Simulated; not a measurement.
# Ce2B4Ru3Nb, PBE: a self-consistent calculation at fixed positions

Program: an electronic-structure code (development build), plane waves with its own PAW datasets. The cell is a crystal's, with a point defect. It was generated, and needn't be a real material.

## Input

Lengths are in Å, energies in eV and positions fractional. Keys for the starting density, mixing and convergence are left out.

```yaml
crystal:
  lattice:
    - [-3.416695, 4.736854, -0.049069]
    - [3.346326, -0.104712, 4.958001]
    - [3.33395, 4.677599, -0.086586]
  atoms:
    - { symbol: Ce, position: [0.233906, 0.505573, 0.236969] }
    - { symbol: B, position: [0.56858, 0.519758, 0.545283] }
    - { symbol: B, position: [0.927301, 0.522579, 0.897682] }
    - { symbol: B, position: [0.306324, 0.004858, 0.306463] }
    - { symbol: B, position: [0.682796, 0.001917, 0.68362] }
    - { symbol: Ce, position: [0.997649, 0.996479, 0.019717] }
    - { symbol: Ru, position: [0.918143, 0.795475, 0.588742] }
    - { symbol: Ru, position: [0.608527, 0.23563, 0.894462] }
    - { symbol: Ru, position: [0.394363, 0.711536, 0.641734] }
    - { symbol: Nb, position: [0.672677, 0.284375, 0.358093] }
kpoints:
  mp_grid: { grid: [4, 4, 4], shift: [0.0, 0.0, 0.5] }
magnetization:
  spin_polarized: false
scf:
  occupations: { method: fermi_dirac }
  lower_state_search: "off"
hamiltonian:
  pseudopotentials: { kind: paw }
  xc: pbe
basis:
  ecutwfc: 420
```

## Result

- Free energy: -35965.4036 eV per cell, -3596.5404 eV per atom (its zero depends on the PAW datasets)
- Energy extrapolated to zero smearing: -35965.2000 eV per cell
- Valence electrons: 97
- k-points at the start of the run: 32
- Spin: not polarised

Electrons near each atom are the smooth valence density's integral over a sphere (radii in Å: Ce 1.40, B 1.15, Ru 1.40, Nb 1.40). The spheres may overlap, only waves up to 11 Å⁻¹ are summed, and the values aren't ionic charges.

| Atom | Electrons |
|---|---|
| Ce 1 | 9.37 |
| B 2 | 3.28 |
| B 3 | 3.08 |
| B 4 | 3.09 |
| B 5 | 3.06 |
| Ce 6 | 9.30 |
| Ru 7 | 15.56 |
| Ru 8 | 15.47 |
| Ru 9 | 15.55 |
| Nb 10 | 11.75 |

Long-wave Fourier components of the smooth valence density, as its integral over the cell times exp(-iG·r), in electrons:

| h k l | d, Å | Re | Im |
|---|---|---|---|
| 0 1 0 | 4.975 | -0.38 | 3.42 |
| 1 -1 0 | 4.851 | -7.16 | -7.12 |
| 0 0 1 | 4.827 | -8.67 | 10.2 |
| 1 0 0 | 4.819 | -6.62 | 9.44 |
| 0 1 1 | 4.720 | -8.91 | -15.5 |
| 1 0 1 | 4.705 | -3.97 | -5.99 |
| 1 -1 1 | 3.470 | -2.35 | -2.45 |
| 1 -1 -1 | 3.375 | -3.16 | -2.86 |
| 1 1 1 | 3.369 | -1.15 | 4.35 |
| 0 1 -1 | 2.866 | 14.7 | -20.1 |
| 1 -2 0 | 2.854 | 19.5 | -20.7 |
| 1 1 0 | 2.835 | 19.1 | 15.7 |
| 1 0 -1 | 2.808 | 4.29 | 4.40 |
| 0 2 1 | 2.799 | 15.0 | -18.9 |

This state isn't known to be the ground state.
